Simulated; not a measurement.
# GeCu2Se4Cd, PBE: a self-consistent calculation at fixed positions

Program: an electronic-structure code (development build), plane waves with its own PAW datasets. The cell is a slab in vacuum. It was generated, and needn't be a real material.

## Input

Lengths are in Å, energies in eV and positions fractional. Keys for the starting density, mixing and convergence are left out.

```yaml
crystal:
  lattice:
    - [6.649244, 0.0, 0.0]
    - [2.462353, -5.226574, 0.0]
    - [0.0, 0.0, 16.752754]
  atoms:
    - { symbol: Ge, position: [0.29223, 0.37668, 0.177105] }
    - { symbol: Cu, position: [0.647934, 0.612361, 0.096971] }
    - { symbol: Cu, position: [0.778236, 0.135939, 0.235327] }
    - { symbol: Se, position: [0.957886, 0.338646, 0.123857] }
    - { symbol: Se, position: [0.513072, 0.012819, 0.203414] }
    - { symbol: Se, position: [0.121547, 0.672268, 0.274437] }
    - { symbol: Se, position: [0.379924, 0.545996, 0.068256] }
    - { symbol: Cd, position: [0.055311, 0.960682, 0.013109] }
kpoints:
  mp_grid: { grid: [3, 4, 1], shift: [0.5, 0.0, 0.0] }
magnetization:
  spin_polarized: false
scf:
  occupations: { method: fermi_dirac }
  lower_state_search: "off"
hamiltonian:
  pseudopotentials: { kind: paw }
  xc: pbe
basis:
  ecutwfc: 420
```

## Result

- Free energy: -47673.2030 eV per cell, -5959.1504 eV per atom (its zero depends on the PAW datasets)
- Energy extrapolated to zero smearing: -47673.1498 eV per cell
- Valence electrons: 136
- k-points at the start of the run: 7
- Spin: not polarised

Electrons near each atom are the smooth valence density's integral over a sphere (radii in Å: Ge 1.40, Cu 1.40, Se 1.40, Cd 1.40). The spheres may overlap, only waves up to 11 Å⁻¹ are summed, and the values aren't ionic charges.

| Atom | Electrons |
|---|---|
| Ge 1 | 13.66 |
| Cu 2 | 19.19 |
| Cu 3 | 18.31 |
| Se 4 | 15.34 |
| Se 5 | 15.41 |
| Se 6 | 14.94 |
| Se 7 | 15.49 |
| Cd 8 | 18.61 |

Long-wave Fourier components of the smooth valence density, as its integral over the cell times exp(-iG·r), in electrons:

| h k l | d, Å | Re | Im |
|---|---|---|---|
| 0 0 1 | 16.753 | 70.5 | -91.8 |
| 0 0 2 | 8.376 | -18.0 | -64.3 |
| 1 0 0 | 6.015 | 5.45 | -1.61 |
| 1 0 1 | 5.661 | 5.25 | 0.02 |
| 1 0 -1 | 5.661 | -2.43 | -4.94 |
| 0 0 3 | 5.584 | -14.5 | -4.16 |
| 0 1 0 | 5.227 | -7.18 | -2.63 |
| 1 1 0 | 5.189 | 23.3 | 9.07 |
| 0 1 1 | 4.989 | -18.3 | 7.67 |
| 0 1 -1 | 4.989 | -0.14 | -4.96 |
| 1 1 1 | 4.957 | 35.3 | -18.5 |
| 1 1 -1 | 4.957 | 1.95 | -12.2 |
| 1 0 2 | 4.886 | 12.5 | 5.20 |
| 1 0 -2 | 4.886 | 0.72 | -22.0 |

This state isn't known to be the ground state.
